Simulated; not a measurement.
# Fe2I4, r2SCAN: a self-consistent calculation at fixed positions

Program: an electronic-structure code (development build), plane waves with its own PAW datasets. The cell is strained, with displaced atoms. It was generated, and needn't be a real material.

## Input

Lengths are in Å, energies in eV and positions fractional. Keys for the starting density, mixing and convergence are left out.

```yaml
crystal:
  lattice:
    - [5.997798, 3.42441, -0.050893]
    - [-2.080751, 3.565547, 0.008582]
    - [1.908838, 3.48285, 6.932084]
  atoms:
    - { symbol: Fe, position: [0.01169, 0.979445, 0.971752] }
    - { symbol: Fe, position: [0.534825, 0.484569, 0.998786] }
    - { symbol: I, position: [0.05623, 0.408263, 0.244746] }
    - { symbol: I, position: [0.564531, 0.879082, 0.217935] }
    - { symbol: I, position: [0.470533, 0.125021, 0.716517] }
    - { symbol: I, position: [0.968715, 0.624176, 0.738934] }
kpoints:
  mp_grid: { grid: [3, 5, 3], shift: [0.5, 0.5, 0.0] }
magnetization:
  spin_polarized: false
scf:
  occupations: { method: cold, width: 0.0337 }
  lower_state_search: "off"
hamiltonian:
  pseudopotentials: { kind: paw }
  xc: r2scan
basis:
  ecutwfc: 500
```

## Result

- Free energy: -39081.6117 eV per cell, -6513.6019 eV per atom (its zero depends on the PAW datasets)
- Energy extrapolated to zero smearing: -39081.6117 eV per cell
- Valence electrons: 100
- k-points at the start of the run: 23
- Spin: not polarised

Electrons near each atom are the smooth valence density's integral over a sphere (radii in Å: Fe 1.40, I 1.40). The spheres may overlap, only waves up to 11 Å⁻¹ are summed, and the values aren't ionic charges.

| Atom | Electrons |
|---|---|
| Fe 1 | 15.03 |
| Fe 2 | 15.04 |
| I 3 | 15.04 |
| I 4 | 15.08 |
| I 5 | 15.03 |
| I 6 | 15.06 |

Long-wave Fourier components of the smooth valence density, as its integral over the cell times exp(-iG·r), in electrons:

| h k l | d, Å | Re | Im |
|---|---|---|---|
| 0 0 1 | 6.953 | 28.7 | 2.69 |
| 1 0 0 | 6.221 | 0.56 | 2.96 |
| 1 0 1 | 6.150 | 0.41 | 5.52 |
| 0 1 1 | 3.962 | 1.16 | 6.66 |
| 0 1 0 | 3.953 | -1.50 | 2.14 |
| 1 0 -1 | 3.874 | -0.56 | 1.15 |
| 1 0 2 | 3.823 | -1.22 | 12.6 |
| 1 -1 0 | 3.558 | -0.48 | -5.59 |
| 1 1 1 | 3.529 | 5.34 | 1.69 |
| 0 0 2 | 3.476 | -19.5 | -6.96 |
| 2 0 1 | 3.453 | -1.44 | -3.27 |
| 1 -1 -1 | 3.182 | -12.8 | -2.14 |
| 1 -1 1 | 3.154 | 58.4 | -0.59 |
| 1 1 0 | 3.152 | -14.3 | 5.04 |

This state isn't known to be the ground state.
